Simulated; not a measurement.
# Ti2Rb3Br12, r2SCAN: a self-consistent calculation at fixed positions

Program: an electronic-structure code (development build), plane waves with its own PAW datasets. The cell is a crystal's, with a point defect. It was generated, and needn't be a real material.

## Input

Lengths are in Å, energies in eV and positions fractional. Keys for the starting density, mixing and convergence are left out.

```yaml
crystal:
  lattice:
    - [-5.123432, -0.03793, 5.110925]
    - [5.149494, -0.012114, 5.136986]
    - [0.025816, 10.172061, -0.050045]
  atoms:
    - { symbol: Ti, position: [0.982704, 0.991428, 0.998286], spin: 1.0 }
    - { symbol: Ti, position: [0.504953, 0.483516, 0.508117], spin: -1.0 }
    - { symbol: Rb, position: [0.501649, 0.02678, 0.761271] }
    - { symbol: Rb, position: [0.990337, 0.504307, 0.736474] }
    - { symbol: Rb, position: [0.498347, 0.011061, 0.241599] }
    - { symbol: Br, position: [0.278113, 0.720091, 0.503339] }
    - { symbol: Br, position: [0.790583, 0.247047, 0.003586] }
    - { symbol: Br, position: [0.001944, 0.008638, 0.228363] }
    - { symbol: Br, position: [0.501663, 0.489181, 0.734547] }
    - { symbol: Br, position: [0.204766, 0.796081, 0.01324] }
    - { symbol: Br, position: [0.733366, 0.267996, 0.508846] }
    - { symbol: Br, position: [0.003666, 0.028967, 0.754603] }
    - { symbol: Br, position: [0.498581, 0.499879, 0.289157] }
    - { symbol: Br, position: [0.251687, 0.200691, 0.998176] }
    - { symbol: Br, position: [0.750573, 0.723082, 0.509096] }
    - { symbol: Br, position: [0.272466, 0.274861, 0.51271] }
    - { symbol: Br, position: [0.77151, 0.791614, 0.023717] }
kpoints:
  mp_grid: { grid: [3, 3, 2], shift: [0.5, 0.0, 0.0] }
magnetization:
  spin_polarized: true
scf:
  occupations: { method: cold, width: 0.1105 }
hamiltonian:
  pseudopotentials: { kind: paw }
  xc: r2scan
basis:
  ecutwfc: 500
```

## Result

- Free energy: -48378.0638 eV per cell, -2845.7685 eV per atom (its zero depends on the PAW datasets)
- Energy extrapolated to zero smearing: -48378.0710 eV per cell
- Valence electrons: 135
- k-points at the start of the run: 10
- Spin: collinear
- Total spin moment of the cell: about -0.4 μB

Electrons near each atom are the smooth valence density's integral over a sphere (radii in Å: Ti 1.40, Rb 1.40, Br 1.40). The spheres may overlap, only waves up to 11 Å⁻¹ are summed, and the values aren't ionic charges. The spin moments are the program's own, from other spheres that don't overlap.

| Atom | Electrons | Spin moment, μB |
|---|---|---|
| Ti 1 | 11.85 | 0.00 |
| Ti 2 | 11.69 | 0.00 |
| Rb 3 | 7.46 | 0.00 |
| Rb 4 | 7.46 | 0.00 |
| Rb 5 | 7.45 | 0.00 |
| Br 6 | 6.17 | -0.01 |
| Br 7 | 6.20 | -0.01 |
| Br 8 | 6.19 | -0.01 |
| Br 9 | 6.24 | -0.01 |
| Br 10 | 6.32 | -0.05 |
| Br 11 | 6.23 | -0.01 |
| Br 12 | 6.14 | -0.01 |
| Br 13 | 6.24 | -0.01 |
| Br 14 | 6.17 | -0.10 |
| Br 15 | 6.13 | -0.03 |
| Br 16 | 6.24 | -0.01 |
| Br 17 | 6.34 | -0.01 |

Long-wave Fourier components of the smooth valence density, as its integral over the cell times exp(-iG·r), in electrons:

| h k l | d, Å | Re | Im |
|---|---|---|---|
| 0 0 1 | 10.172 | -0.95 | 8.85 |
| 0 1 0 | 7.274 | 8.84 | -4.30 |
| 1 0 0 | 7.237 | -6.07 | 1.83 |
| 1 0 -1 | 5.926 | 27.8 | -5.49 |
| 0 1 -1 | 5.926 | 29.7 | 9.12 |
| 0 1 1 | 5.907 | 35.9 | -7.04 |
| 1 0 1 | 5.867 | 27.3 | 6.48 |
| 1 -1 0 | 5.136 | 21.6 | -4.73 |
| 1 1 0 | 5.124 | 21.2 | 2.49 |
| 0 0 2 | 5.086 | 21.0 | -5.99 |
| 1 -1 -1 | 4.594 | -1.61 | 4.88 |
| 1 1 -1 | 4.594 | -1.01 | 4.96 |
| 1 -1 1 | 4.576 | 0.22 | -5.56 |
| 1 1 1 | 4.558 | -0.87 | -5.99 |

This state isn't known to be the ground state.
